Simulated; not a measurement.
# Ru2YbSn2, PBE: a self-consistent calculation at fixed positions

Program: an electronic-structure code (development build), plane waves with its own PAW datasets. The cell is disordered. It was generated, and needn't be a real material.

## Input

Lengths are in Å, energies in eV and positions fractional. Keys for the starting density, mixing and convergence are left out.

```yaml
crystal:
  lattice:
    - [4.677498, -1.275253, -0.344388]
    - [0.036687, 5.25163, 0.454886]
    - [-0.167373, 0.943952, 4.54632]
  atoms:
    - { symbol: Ru, position: [0.340339, 0.26563, 0.84552] }
    - { symbol: Ru, position: [0.903793, 0.258152, 0.156757] }
    - { symbol: Yb, position: [0.568275, 0.614341, 0.267771] }
    - { symbol: Sn, position: [0.849783, 0.919191, 0.71584] }
    - { symbol: Sn, position: [0.323178, 0.996456, 0.434029] }
kpoints:
  mp_grid: { grid: [4, 4, 4], shift: [0.0, 0.5, 0.0] }
magnetization:
  spin_polarized: false
scf:
  occupations: { method: fermi_dirac }
  lower_state_search: "off"
hamiltonian:
  pseudopotentials: { kind: paw }
  xc: pbe
basis:
  ecutwfc: 420
```

## Result

- Free energy: -37598.5852 eV per cell, -7519.7170 eV per atom (its zero depends on the PAW datasets)
- Energy extrapolated to zero smearing: -37598.4582 eV per cell
- Valence electrons: 84
- k-points at the start of the run: 32
- Spin: not polarised

Electrons near each atom are the smooth valence density's integral over a sphere (radii in Å: Ru 1.40, Yb 1.40, Sn 1.40). The spheres may overlap, only waves up to 11 Å⁻¹ are summed, and the values aren't ionic charges.

| Atom | Electrons |
|---|---|
| Ru 1 | 15.07 |
| Ru 2 | 14.99 |
| Yb 3 | 22.17 |
| Sn 4 | 12.47 |
| Sn 5 | 12.54 |

Long-wave Fourier components of the smooth valence density, as its integral over the cell times exp(-iG·r), in electrons:

| h k l | d, Å | Re | Im |
|---|---|---|---|
| 0 1 0 | 4.917 | 3.56 | -7.18 |
| 1 0 0 | 4.673 | -13.0 | 3.84 |
| 0 0 1 | 4.434 | -0.09 | -13.6 |
| 1 -1 0 | 3.855 | 25.5 | 4.77 |
| 0 1 1 | 3.818 | -2.62 | 2.30 |
| 1 -1 -1 | 3.411 | -7.16 | 1.56 |
| 1 0 -1 | 3.370 | -3.51 | -7.22 |
| 1 0 1 | 3.082 | 14.4 | 13.2 |
| 1 1 0 | 3.057 | 1.69 | -16.7 |
| 0 1 -1 | 2.938 | -14.9 | -28.1 |
| 1 1 1 | 2.646 | -33.1 | -8.40 |
| 1 -1 1 | 2.578 | 8.92 | 9.64 |
| 0 2 0 | 2.459 | -3.18 | -5.97 |
| 1 -2 -1 | 2.450 | 24.6 | -14.5 |

This state isn't known to be the ground state.
